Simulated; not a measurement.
# SbYNi, PBE: a self-consistent calculation at fixed positions

Program: an electronic-structure code (development build), plane waves with its own PAW datasets. The cell is a known structure type with other elements put in, at an estimated volume. It was generated, and needn't be a real material.

## Input

Lengths are in Å, energies in eV and positions fractional. Keys for the starting density, mixing and convergence are left out.

```yaml
crystal:
  lattice:
    - [0.0, 3.192643, 3.192643]
    - [3.192643, 0.0, 3.192643]
    - [3.192643, 3.192643, 0.0]
  atoms:
    - { symbol: Sb, position: [0.0, 0.0, 0.0] }
    - { symbol: "Y", position: [0.5, 0.5, 0.5] }
    - { symbol: Ni, position: [0.25, 0.25, 0.25] }
kpoints:
  mp_grid: { grid: [5, 5, 5], shift: [0.0, 0.0, 0.0] }
magnetization:
  spin_polarized: false
scf:
  occupations: { method: fermi_dirac }
  lower_state_search: "off"
hamiltonian:
  pseudopotentials: { kind: paw }
  xc: pbe
basis:
  ecutwfc: 420
```

## Result

- Free energy: -16175.5972 eV per cell, -5391.8657 eV per atom (its zero depends on the PAW datasets)
- Energy extrapolated to zero smearing: -16175.5930 eV per cell
- Valence electrons: 44
- k-points at the start of the run: 10
- Spin: not polarised

Electrons near each atom are the smooth valence density's integral over a sphere (radii in Å: Sb 1.40, Y 1.40, Ni 1.38). The spheres may overlap, only waves up to 11 Å⁻¹ are summed, and the values aren't ionic charges.

| Atom | Electrons |
|---|---|
| Sb 1 | 13.24 |
| Y 2 | 8.99 |
| Ni 3 | 17.73 |

Long-wave Fourier components of the smooth valence density, as its integral over the cell times exp(-iG·r), in electrons:

| h k l | d, Å | Re | Im |
|---|---|---|---|
| 0 0 1 | 3.687 | 3.88 | -14.9 |
| 0 1 0 | 3.687 | 3.88 | -14.9 |
| 1 0 0 | 3.687 | 3.88 | -14.9 |
| 1 1 1 | 3.687 | 3.88 | 14.9 |
| 0 1 1 | 3.193 | 0.92 | 0.00 |
| 1 0 1 | 3.193 | 0.92 | 0.00 |
| 1 1 0 | 3.193 | 0.92 | 0.00 |
| 0 1 -1 | 2.257 | 21.7 | 0.00 |
| 1 0 -1 | 2.257 | 21.7 | 0.00 |
| 1 1 2 | 2.257 | 21.7 | 0.00 |
| 1 2 1 | 2.257 | 21.7 | 0.00 |
| 1 -1 0 | 2.257 | 21.7 | 0.00 |
| 2 1 1 | 2.257 | 21.7 | 0.00 |
| 0 1 2 | 1.925 | 2.93 | 10.1 |

This state isn't known to be the ground state.
